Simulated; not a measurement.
# Sn4Pd4Gd4, LDA: a self-consistent calculation at fixed positions

Program: an electronic-structure code (development build), plane waves with its own PAW datasets. The cell is strained, with displaced atoms. It was generated, and needn't be a real material.

## Input

Lengths are in Å, energies in eV and positions fractional. Keys for the starting density, mixing and convergence are left out.

```yaml
crystal:
  lattice:
    - [7.404987, -0.00341, 0.020033]
    - [-0.002166, 4.705516, 0.013951]
    - [0.021887, 0.023993, 8.064816]
  atoms:
    - { symbol: Sn, position: [0.286241, 0.229903, 0.414414] }
    - { symbol: Sn, position: [0.206269, 0.770438, 0.888937] }
    - { symbol: Sn, position: [0.800952, 0.196511, 0.104093] }
    - { symbol: Sn, position: [0.729286, 0.73977, 0.583044] }
    - { symbol: Pd, position: [0.206103, 0.208944, 0.067936] }
    - { symbol: Pd, position: [0.315905, 0.773038, 0.568309] }
    - { symbol: Pd, position: [0.695306, 0.218606, 0.427027] }
    - { symbol: Pd, position: [0.800148, 0.711462, 0.923454] }
    - { symbol: Gd, position: [0.033603, 0.257574, 0.710858] }
    - { symbol: Gd, position: [0.491783, 0.775271, 0.188087] }
    - { symbol: Gd, position: [0.484696, 0.253191, 0.781695] }
    - { symbol: Gd, position: [0.022708, 0.789172, 0.302343] }
kpoints:
  mp_grid: { grid: [3, 4, 3], shift: [0.5, 0.0, 0.5] }
magnetization:
  spin_polarized: false
scf:
  occupations: { method: cold, width: 0.0227 }
  lower_state_search: "off"
hamiltonian:
  pseudopotentials: { kind: paw }
  xc: lda
basis:
  ecutwfc: 420
```

## Result

- Free energy: -87384.1017 eV per cell, -7282.0085 eV per atom (its zero depends on the PAW datasets)
- Energy extrapolated to zero smearing: -87384.0989 eV per cell
- Valence electrons: 200
- k-points at the start of the run: 19
- Spin: not polarised

Electrons near each atom are the smooth valence density's integral over a sphere (radii in Å: Sn 1.40, Pd 1.40, Gd 1.40). The spheres may overlap, only waves up to 11 Å⁻¹ are summed, and the values aren't ionic charges.

| Atom | Electrons |
|---|---|
| Sn 1 | 12.50 |
| Sn 2 | 12.49 |
| Sn 3 | 12.37 |
| Sn 4 | 12.37 |
| Pd 5 | 17.34 |
| Pd 6 | 17.40 |
| Pd 7 | 17.31 |
| Pd 8 | 17.24 |
| Gd 9 | 15.88 |
| Gd 10 | 15.82 |
| Gd 11 | 15.83 |
| Gd 12 | 15.88 |

Long-wave Fourier components of the smooth valence density, as its integral over the cell times exp(-iG·r), in electrons:

| h k l | d, Å | Re | Im |
|---|---|---|---|
| 0 0 1 | 8.065 | -2.11 | 1.93 |
| 1 0 0 | 7.405 | -0.12 | -7.79 |
| 1 0 1 | 5.469 | 14.2 | 0.08 |
| 1 0 -1 | 5.440 | 7.24 | 0.10 |
| 0 1 0 | 4.705 | 15.8 | 0.18 |
| 0 1 1 | 4.075 | 1.61 | -10.6 |
| 0 1 -1 | 4.054 | -3.76 | 12.3 |
| 0 0 2 | 4.032 | 6.48 | -0.42 |
| 1 -1 0 | 3.973 | 3.07 | -6.43 |
| 1 1 0 | 3.970 | -2.80 | -6.11 |
| 2 0 0 | 3.703 | -28.3 | -0.18 |
| 1 1 1 | 3.573 | -10.9 | -14.3 |
| 1 -1 -1 | 3.567 | 10.8 | -4.16 |
| 1 -1 1 | 3.561 | 20.1 | 3.38 |

This state isn't known to be the ground state.
